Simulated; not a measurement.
# Br8Au8, PBE: a self-consistent calculation at fixed positions

Program: an electronic-structure code (development build), plane waves with its own PAW datasets. The cell is a slab in vacuum. It was generated, and needn't be a real material.

## Input

Lengths are in Å, energies in eV and positions fractional. Keys for the starting density, mixing and convergence are left out.

```yaml
crystal:
  lattice:
    - [4.17863, 0.0, 0.0]
    - [0.14129, 12.421662, 0.0]
    - [0.0, 0.0, 21.50866805]
  atoms:
    - { symbol: Br, position: [0.266838, 0.916512, 0.44504057] }
    - { symbol: Br, position: [0.285597, 0.027209, 0.61366505] }
    - { symbol: Br, position: [0.255255, 0.365556, 0.34501952] }
    - { symbol: Br, position: [0.267004, 0.475069, 0.53010023] }
    - { symbol: Br, position: [0.746404, 0.694293, 0.37983019] }
    - { symbol: Br, position: [0.790631, 0.810076, 0.56652346] }
    - { symbol: Br, position: [0.753137, 0.244546, 0.46556326] }
    - { symbol: Br, position: [0.775528, 0.370219, 0.65498048] }
    - { symbol: Au, position: [0.01684, 0.040257, 0.36081013] }
    - { symbol: Au, position: [0.039503, 0.139289, 0.54668803] }
    - { symbol: Au, position: [0.523489, 0.591161, 0.45511063] }
    - { symbol: Au, position: [0.546665, 0.696924, 0.63680695] }
    - { symbol: Au, position: [0.545335, 0.091555, 0.45518247] }
    - { symbol: Au, position: [0.545228, 0.205761, 0.63824207] }
    - { symbol: Au, position: [0.998996, 0.530058, 0.36733654] }
    - { symbol: Au, position: [0.055769, 0.650466, 0.54617648] }
kpoints:
  mp_grid: { grid: [4, 2, 1], shift: [0.0, 0.0, 0.0] }
magnetization:
  spin_polarized: false
scf:
  occupations: { method: fermi_dirac }
hamiltonian:
  pseudopotentials: { kind: paw }
  xc: pbe
basis:
  ecutwfc: 420
efield:
  axis: 3
  dipole_correction: true
```

## Result

- Free energy: -127455.9218 eV per cell, -7965.9951 eV per atom (its zero depends on the PAW datasets)
- Energy extrapolated to zero smearing: -127455.8713 eV per cell
- Valence electrons: 208
- k-points at the start of the run: 6
- Spin: not polarised

Electrons near each atom are the smooth valence density's integral over a sphere (radii in Å: Br 1.40, Au 1.40). The spheres may overlap, only waves up to 11 Å⁻¹ are summed, and the values aren't ionic charges.

| Atom | Electrons |
|---|---|
| Br 1 | 6.09 |
| Br 2 | 6.32 |
| Br 3 | 6.14 |
| Br 4 | 6.23 |
| Br 5 | 6.43 |
| Br 6 | 6.36 |
| Br 7 | 6.56 |
| Br 8 | 6.17 |
| Au 9 | 17.61 |
| Au 10 | 18.00 |
| Au 11 | 18.02 |
| Au 12 | 17.77 |
| Au 13 | 18.14 |
| Au 14 | 17.88 |
| Au 15 | 18.00 |
| Au 16 | 18.01 |

Long-wave Fourier components of the smooth valence density, as its integral over the cell times exp(-iG·r), in electrons:

| h k l | d, Å | Re | Im |
|---|---|---|---|
| 0 0 1 | 21.509 | -165 | 0.67 |
| 0 1 0 | 12.422 | -3.25 | -3.80 |
| 0 1 1 | 10.757 | 2.37 | 3.48 |
| 0 1 -1 | 10.757 | -0.72 | -2.30 |
| 0 0 2 | 10.754 | 68.3 | -0.80 |
| 0 1 2 | 8.130 | 2.43 | 0.81 |
| 0 1 -2 | 8.130 | 4.68 | 9.06 |
| 0 0 3 | 7.170 | 17.4 | 0.36 |
| 0 2 0 | 6.211 | 6.78 | -80.3 |
| 0 1 3 | 6.210 | -6.25 | -2.71 |
| 0 1 -3 | 6.210 | -3.14 | -8.17 |
| 0 2 1 | 5.967 | -3.35 | 26.7 |
| 0 2 -1 | 5.967 | -9.32 | 113 |
| 0 2 2 | 5.378 | 1.01 | 14.0 |

This state isn't known to be the ground state.
